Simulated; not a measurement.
# Ba2CuGeO2, r2SCAN +U: a self-consistent calculation at fixed positions

Program: an electronic-structure code (development build), plane waves with its own PAW datasets. The cell is a known structure type with other elements put in, then strained and with its atoms displaced. It was generated, and needn't be a real material.

## Input

Lengths are in Å, energies in eV and positions fractional. Keys for the starting density, mixing and convergence are left out.

```yaml
crystal:
  lattice:
    - [2.081213, 3.522193, -0.112379]
    - [-2.076663, 3.519566, -0.043629]
    - [-0.155065, -2.548421, 9.783276]
  atoms:
    - { symbol: Ba, position: [0.240592, 0.245968, 0.764155], spin: 0.0 }
    - { symbol: Ba, position: [0.7188, 0.752775, 0.248492], spin: 0.0 }
    - { symbol: Cu, position: [0.477406, 0.506465, 0.515231], spin: 1.0 }
    - { symbol: Ge, position: [0.028424, 0.979627, 0.990525], spin: 0.0 }
    - { symbol: O, position: [0.474914, 0.416458, 0.307761], spin: 0.0 }
    - { symbol: O, position: [0.562563, 0.606366, 0.683138], spin: 0.0 }
kpoints:
  mp_grid: { grid: [5, 5, 2], shift: [0.5, 0.5, 0.5] }
magnetization:
  spin_polarized: true
scf:
  occupations: { method: fermi_dirac }
hamiltonian:
  pseudopotentials: { kind: paw }
  xc: r2scan
  hubbard:
    projectors: all-electron-ortho-atomic
    sites:
      - { species: Cu, l: d, u_eff: 5.97 }
      - { species: O, l: p, u_eff: 0.0 }
    v: [{ species: [Cu, O], l: [d, p], v: 0.91, r_cut: 1.974 }]
total_charge: 1
basis:
  ecutwfc: 500
```

## Result

- Free energy: -24008.2867 eV per cell, -4001.3811 eV per atom (its zero depends on the PAW datasets)
- Energy extrapolated to zero smearing: -24008.2335 eV per cell
- Valence electrons: 64
- k-points at the start of the run: 25
- Spin: collinear
- Total spin moment of the cell: about 0.7 μB

Electrons near each atom are the smooth valence density's integral over a sphere (radii in Å: Ba 1.40, Cu 1.40, Ge 1.40, O 0.95). The spheres may overlap, only waves up to 11 Å⁻¹ are summed, and the values aren't ionic charges. The spin moments are the program's own, from other spheres that don't overlap.

| Atom | Electrons | Spin moment, μB |
|---|---|---|
| Ba 1 | 7.45 | 0.03 |
| Ba 2 | 7.46 | 0.01 |
| Cu 3 | 19.23 | -0.04 |
| Ge 4 | 12.44 | 0.50 |
| O 5 | 5.64 | -0.10 |
| O 6 | 5.79 | -0.04 |

Long-wave Fourier components of the smooth valence density, as its integral over the cell times exp(-iG·r), in electrons:

| h k l | d, Å | Re | Im |
|---|---|---|---|
| 0 0 1 | 9.721 | -8.70 | 2.36 |
| 0 0 2 | 4.860 | 7.89 | -1.26 |
| 0 1 0 | 3.554 | -13.3 | 2.59 |
| 1 0 0 | 3.531 | -15.3 | -2.96 |
| 1 0 -1 | 3.517 | 22.4 | -1.18 |
| 1 1 -1 | 3.511 | -14.2 | -2.12 |
| 0 1 -1 | 3.470 | 25.2 | 0.36 |
| 1 1 0 | 3.388 | 23.2 | -1.23 |
| 0 0 3 | 3.240 | 2.96 | 7.00 |
| 1 1 -2 | 3.223 | 32.5 | 4.01 |
| 0 1 1 | 3.220 | 30.5 | -0.35 |
| 1 0 1 | 3.152 | 33.2 | 0.07 |
| 1 0 -2 | 3.120 | -0.34 | -8.59 |
| 0 1 -2 | 3.042 | -3.93 | -2.43 |

This state isn't known to be the ground state.
